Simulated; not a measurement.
# Si2Ge2Y, PBE: a self-consistent calculation at fixed positions

Program: an electronic-structure code (development build), plane waves with its own PAW datasets. The cell is a known structure type with other elements put in, then strained and with its atoms displaced. It was generated, and needn't be a real material.

## Input

Lengths are in Å, energies in eV and positions fractional. Keys for the starting density, mixing and convergence are left out.

```yaml
crystal:
  lattice:
    - [-0.086153, 4.090018, 0.039703]
    - [4.073152, -0.086153, 0.066543]
    - [1.904835, 1.949031, -5.436702]
  atoms:
    - { symbol: Si, position: [0.365311, 0.364551, 0.252248] }
    - { symbol: Si, position: [0.627449, 0.622668, 0.74198] }
    - { symbol: Ge, position: [0.764436, 0.240822, 0.497622] }
    - { symbol: Ge, position: [0.247956, 0.745057, 0.497867] }
    - { symbol: "Y", position: [0.010105, 0.009081, 0.997695] }
kpoints:
  mp_grid: { grid: [5, 5, 4], shift: [0.0, 0.5, 0.5] }
magnetization:
  spin_polarized: false
scf:
  occupations: { method: fermi_dirac }
  lower_state_search: "off"
hamiltonian:
  pseudopotentials: { kind: paw }
  xc: pbe
basis:
  ecutwfc: 420
```

## Result

- Free energy: -13709.3463 eV per cell, -2741.8693 eV per atom (its zero depends on the PAW datasets)
- Energy extrapolated to zero smearing: -13709.2957 eV per cell
- Valence electrons: 47
- k-points at the start of the run: 50
- Spin: not polarised

Electrons near each atom are the smooth valence density's integral over a sphere (radii in Å: Si 1.40, Ge 1.40, Y 1.40). The spheres may overlap, only waves up to 11 Å⁻¹ are summed, and the values aren't ionic charges.

| Atom | Electrons |
|---|---|
| Si 1 | 3.57 |
| Si 2 | 3.56 |
| Ge 3 | 13.23 |
| Ge 4 | 13.23 |
| Y 5 | 8.80 |

Long-wave Fourier components of the smooth valence density, as its integral over the cell times exp(-iG·r), in electrons:

| h k l | d, Å | Re | Im |
|---|---|---|---|
| 0 0 1 | 5.487 | -16.3 | -0.23 |
| 0 1 0 | 3.857 | 4.34 | -0.49 |
| 1 0 0 | 3.856 | 5.23 | -0.54 |
| 1 0 1 | 3.804 | 2.83 | -0.42 |
| 0 1 1 | 3.775 | 3.66 | -0.46 |
| 1 -1 0 | 2.947 | -11.9 | 1.53 |
| 1 1 1 | 2.824 | -12.2 | -0.73 |
| 0 1 -1 | 2.766 | 5.77 | -0.32 |
| 1 0 -1 | 2.754 | 4.99 | -0.31 |
| 0 0 2 | 2.743 | 21.4 | 0.59 |
| 1 0 2 | 2.698 | 6.59 | -0.10 |
| 0 1 2 | 2.676 | 5.87 | -0.03 |
| 1 -1 1 | 2.606 | 21.9 | -1.19 |
| 1 -1 -1 | 2.586 | 21.7 | -1.80 |

This state isn't known to be the ground state.
